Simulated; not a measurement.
# ReNiO6Lu2, r2SCAN: a self-consistent calculation at fixed positions

Program: an electronic-structure code (development build), plane waves with its own PAW datasets. The cell is a known structure type with other elements put in, at an estimated volume. It was generated, and needn't be a real material.

## Input

Lengths are in Å, energies in eV and positions fractional. Keys for the starting density, mixing and convergence are left out.

```yaml
crystal:
  lattice:
    - [0.0, 5.357064, 0.0]
    - [5.357064, 0.0, 0.0]
    - [2.678532, 2.678532, -3.824632]
  atoms:
    - { symbol: Re, position: [0.5, 0.5, 0.0] }
    - { symbol: Ni, position: [0.0, 0.0, 0.0] }
    - { symbol: O, position: [0.2277, 0.2861, 0.0] }
    - { symbol: O, position: [0.2861, 0.7723, 0.0] }
    - { symbol: O, position: [0.7723, 0.7139, 0.0] }
    - { symbol: O, position: [0.7139, 0.2277, 0.0] }
    - { symbol: O, position: [0.2571, 0.2571, 0.4858] }
    - { symbol: O, position: [0.7429, 0.7429, 0.5142] }
    - { symbol: Lu, position: [0.75, 0.25, 0.5] }
    - { symbol: Lu, position: [0.25, 0.75, 0.5] }
kpoints:
  mp_grid: { grid: [4, 4, 5], shift: [0.0, 0.0, 0.0] }
magnetization:
  spin_polarized: false
scf:
  occupations: { method: tetrahedron }
  lower_state_search: "off"
hamiltonian:
  pseudopotentials: { kind: paw }
  xc: r2scan
basis:
  ecutwfc: 500
```

## Result

- Free energy: -49627.9722 eV per cell, -4962.7972 eV per atom (its zero depends on the PAW datasets)
- Valence electrons: 119
- k-points at the start of the run: 42
- Spin: not polarised

Electrons near each atom are the smooth valence density's integral over a sphere (radii in Å: Re 1.40, Ni 1.38, O 0.95, Lu 1.40). The spheres may overlap, only waves up to 11 Å⁻¹ are summed, and the values aren't ionic charges.

| Atom | Electrons |
|---|---|
| Re 1 | 15.74 |
| Ni 2 | 18.50 |
| O 3 | 5.85 |
| O 4 | 5.85 |
| O 5 | 5.85 |
| O 6 | 5.85 |
| O 7 | 5.84 |
| O 8 | 5.84 |
| Lu 9 | 22.63 |
| Lu 10 | 22.63 |

Long-wave Fourier components of the smooth valence density, as its integral over the cell times exp(-iG·r), in electrons:

| h k l | d, Å | Re | Im |
|---|---|---|---|
| 0 1 0 | 4.388 | 3.27 | 0.00 |
| 0 1 1 | 4.388 | 3.26 | 0.00 |
| 1 0 0 | 4.388 | 3.27 | 0.00 |
| 1 0 1 | 4.388 | 3.26 | 0.00 |
| 0 0 1 | 3.825 | -3.34 | 0.00 |
| 1 1 1 | 3.788 | -4.01 | 0.00 |
| 1 -1 0 | 3.788 | -4.01 | 0.00 |
| 1 1 0 | 2.691 | 43.3 | 0.00 |
| 1 1 2 | 2.691 | 43.3 | 0.00 |
| 1 -1 1 | 2.691 | 43.3 | 0.00 |
| 1 -1 -1 | 2.691 | 43.3 | 0.00 |
| 0 2 1 | 2.679 | 44.9 | 0.00 |
| 2 0 1 | 2.679 | 44.9 | 0.00 |
| 0 1 2 | 2.302 | 6.22 | 0.00 |

This state isn't known to be the ground state.
